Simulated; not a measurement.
# CClH3, PBEsol: a self-consistent calculation at fixed positions

Program: an electronic-structure code (development build), plane waves with its own PAW datasets. The system is an isolated atom, molecule or cluster in a periodic box.

## Input

Lengths are in Å, energies in eV and positions fractional. Keys for the starting density, mixing and convergence are left out.

```yaml
crystal:
  lattice:
    - [9.267099, 0.0, 0.0]
    - [0.0, 8.708583, 0.0]
    - [0.0, 0.0, 9.163142]
  atoms:
    - { symbol: C, position: [0.53401487, 0.515632149, 0.523618837] }
    - { symbol: Cl, position: [0.387235053, 0.46851984, 0.391628279] }
    - { symbol: H, position: [0.562209517, 0.412069979, 0.563048854] }
    - { symbol: H, position: [0.4911803, 0.587930021, 0.608371721] }
    - { symbol: H, position: [0.612764947, 0.571853817, 0.466345679] }
kpoints:
  mp_grid: { grid: [1, 1, 1], shift: [0.0, 0.0, 0.0] }
magnetization:
  spin_polarized: false
scf:
  occupations: { method: fixed }
  lower_state_search: "off"
hamiltonian:
  pseudopotentials: { kind: paw }
  xc: pbesol
basis:
  ecutwfc: 420
```

## Result

- Free energy: -1355.1649 eV per cell, -271.0330 eV per atom (its zero depends on the PAW datasets)
- Valence electrons: 14
- k-points at the start of the run: 1
- Spin: not polarised

Electrons near each atom are the smooth valence density's integral over a sphere (radii in Å: C 1.06, Cl 1.28, H 0.66). The spheres may overlap, only waves up to 11 Å⁻¹ are summed, and the values aren't ionic charges.

| Atom | Electrons |
|---|---|
| C 1 | 4.56 |
| Cl 2 | 6.24 |
| H 3 | 0.98 |
| H 4 | 0.88 |
| H 5 | 0.95 |

Long-wave Fourier components of the smooth valence density, as its integral over the cell times exp(-iG·r), in electrons:

| h k l | d, Å | Re | Im |
|---|---|---|---|
| 1 0 0 | 9.267 | -11.1 | -2.66 |
| 0 0 1 | 9.163 | -11.3 | -2.90 |
| 0 1 0 | 8.709 | -12.5 | -0.54 |
| 1 0 1 | 6.516 | 6.48 | 3.32 |
| 1 0 -1 | 6.516 | 11.7 | -0.17 |
| 1 1 0 | 6.346 | 9.08 | 2.64 |
| 1 -1 0 | 6.346 | 10.8 | 2.12 |
| 0 1 1 | 6.312 | 9.27 | 2.92 |
| 0 1 -1 | 6.312 | 10.9 | -2.34 |
| 1 1 1 | 5.217 | -4.48 | -2.58 |
| 1 1 -1 | 5.217 | -10.4 | -0.45 |
| 1 -1 1 | 5.217 | -7.14 | -3.43 |
| 1 -1 -1 | 5.217 | -10.5 | 0.81 |
| 2 0 0 | 4.633 | 5.19 | 2.63 |

This state isn't known to be the ground state.
